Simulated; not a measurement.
# TiO, HSE06: a self-consistent calculation at fixed positions

Program: an electronic-structure code (development build), plane waves with its own PAW datasets. The cell is a known structure type with other elements put in, at an estimated volume. It was generated, and needn't be a real material.

## Input

Lengths are in Å, energies in eV and positions fractional. Keys for the starting density, mixing and convergence are left out.

```yaml
crystal:
  lattice:
    - [2.984912, 0.0, 0.0]
    - [0.0, 2.984912, 0.0]
    - [0.0, 0.0, 5.173847]
  atoms:
    - { symbol: Ti, position: [0.0, 0.0, 0.0], spin: 1.0 }
    - { symbol: O, position: [0.5, 0.5, 0.5], spin: 0.0 }
kpoints:
  mp_grid: { grid: [6, 6, 4], shift: [0, 0, 0] }
magnetization:
  spin_polarized: true
scf:
  occupations: { method: fermi_dirac, width: 0.1379 }
hamiltonian:
  pseudopotentials: { kind: paw }
  xc: hse06
basis:
  ecutwfc: 420
```

## Result

- Free energy: -3060.7032 eV per cell, -1530.3516 eV per atom (its zero depends on the PAW datasets)
- Energy extrapolated to zero smearing: -3060.6778 eV per cell
- Valence electrons: 18
- k-points at the start of the run: 30
- Spin: collinear
- Total spin moment of the cell: about 1.4 μB

Electrons near each atom are the smooth valence density's integral over a sphere (radii in Å: Ti 1.40, O 0.95). The spheres may overlap, only waves up to 11 Å⁻¹ are summed, and the values aren't ionic charges. The spin moments are the program's own, from other spheres that don't overlap.

| Atom | Electrons | Spin moment, μB |
|---|---|---|
| Ti 1 | 10.39 | 1.96 |
| O 2 | 5.23 | -1.09 |

Long-wave Fourier components of the smooth valence density, as its integral over the cell times exp(-iG·r), in electrons:

| h k l | d, Å | Re | Im |
|---|---|---|---|
| 0 0 1 | 5.174 | 4.16 | 0.00 |
| 0 1 0 | 2.985 | 2.71 | 0.00 |
| 1 0 0 | 2.985 | 2.71 | 0.00 |
| 0 0 2 | 2.587 | 10.6 | 0.00 |
| 0 1 1 | 2.586 | 10.3 | 0.00 |
| 0 1 -1 | 2.586 | 10.3 | 0.00 |
| 1 0 1 | 2.586 | 10.3 | 0.00 |
| 1 0 -1 | 2.586 | 10.3 | 0.00 |
| 1 1 0 | 2.111 | 8.38 | 0.00 |
| 1 -1 0 | 2.111 | 8.20 | 0.00 |
| 0 1 2 | 1.955 | 2.06 | 0.00 |
| 0 1 -2 | 1.955 | 2.24 | 0.00 |
| 1 0 2 | 1.955 | 2.06 | 0.00 |
| 1 0 -2 | 1.955 | 2.24 | 0.00 |

This state isn't known to be the ground state. A hybrid can settle in a wrong state on a partly filled d or f shell, so these values are doubtful.
